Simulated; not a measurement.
# AgCl, a composed functional: a self-consistent calculation at fixed positions

Program: an electronic-structure code (development build), plane waves with its own PAW datasets. The cell is a known structure type with other elements put in, then strained and with its atoms displaced. It was generated, and needn't be a real material.

## Input

Lengths are in Å, energies in eV and positions fractional. Keys for the starting density, mixing and convergence are left out.

```yaml
crystal:
  lattice:
    - [0.010152, 2.855436, 2.772152]
    - [2.863923, -0.001331, 2.783635]
    - [2.826431, 2.829427, 0.036161]
  atoms:
    - { symbol: Ag, position: [0.016235, 0.012596, 0.982015] }
    - { symbol: Cl, position: [0.506413, 0.497704, 0.502833] }
kpoints:
  mp_grid: { grid: [3, 3, 3], shift: [0, 0, 0] }
magnetization:
  spin_polarized: false
scf:
  occupations: { method: fermi_dirac, width: 0.0151 }
hamiltonian:
  pseudopotentials: { kind: paw }
  xc:
    exchange: pbe
    correlation: pbe
    exx: [{ coeff: 0.345, omega: 0.852 }, { coeff: 0.097 }]
basis:
  ecutwfc: 420
```

## Result

The hybrid ran on the mesh above. Its free energy and density were then corrected to a 6×6×6 mesh, by adding the change that a PBE run showed between the two meshes.

- Free energy: -8675.9870 eV per cell, -4337.9935 eV per atom (its zero depends on the PAW datasets)
- Valence electrons: 26
- k-points at the start of the run: 14
- Spin: not polarised

Electrons near each atom are the smooth valence density's integral over a sphere (radii in Å: Ag 1.40, Cl 1.28). The spheres may overlap, only waves up to 11 Å⁻¹ are summed, and the values aren't ionic charges.

| Atom | Electrons |
|---|---|
| Ag 1 | 17.84 |
| Cl 2 | 6.21 |

Long-wave Fourier components of the smooth valence density, as its integral over the cell times exp(-iG·r), in electrons:

| h k l | d, Å | Re | Im |
|---|---|---|---|
| 0 1 0 | 3.268 | 9.46 | -1.12 |
| 1 1 1 | 3.267 | 9.47 | -0.74 |
| 1 0 0 | 3.250 | 9.41 | -1.21 |
| 0 0 1 | 3.210 | 9.36 | 1.57 |
| 1 0 1 | 2.843 | 15.4 | -0.05 |
| 0 1 1 | 2.840 | 15.4 | 0.40 |
| 1 1 0 | 2.759 | 14.8 | -2.24 |
| 1 -1 0 | 2.019 | 10.0 | -0.27 |
| 1 1 2 | 1.999 | 9.85 | 0.30 |
| 1 2 1 | 1.996 | 9.75 | -1.29 |
| 2 1 1 | 1.989 | 9.65 | -1.54 |
| 0 1 -1 | 1.971 | 9.48 | -1.55 |
| 1 0 -1 | 1.962 | 9.36 | -1.79 |
| 0 2 1 | 1.719 | 6.04 | -0.31 |

This state isn't known to be the ground state.
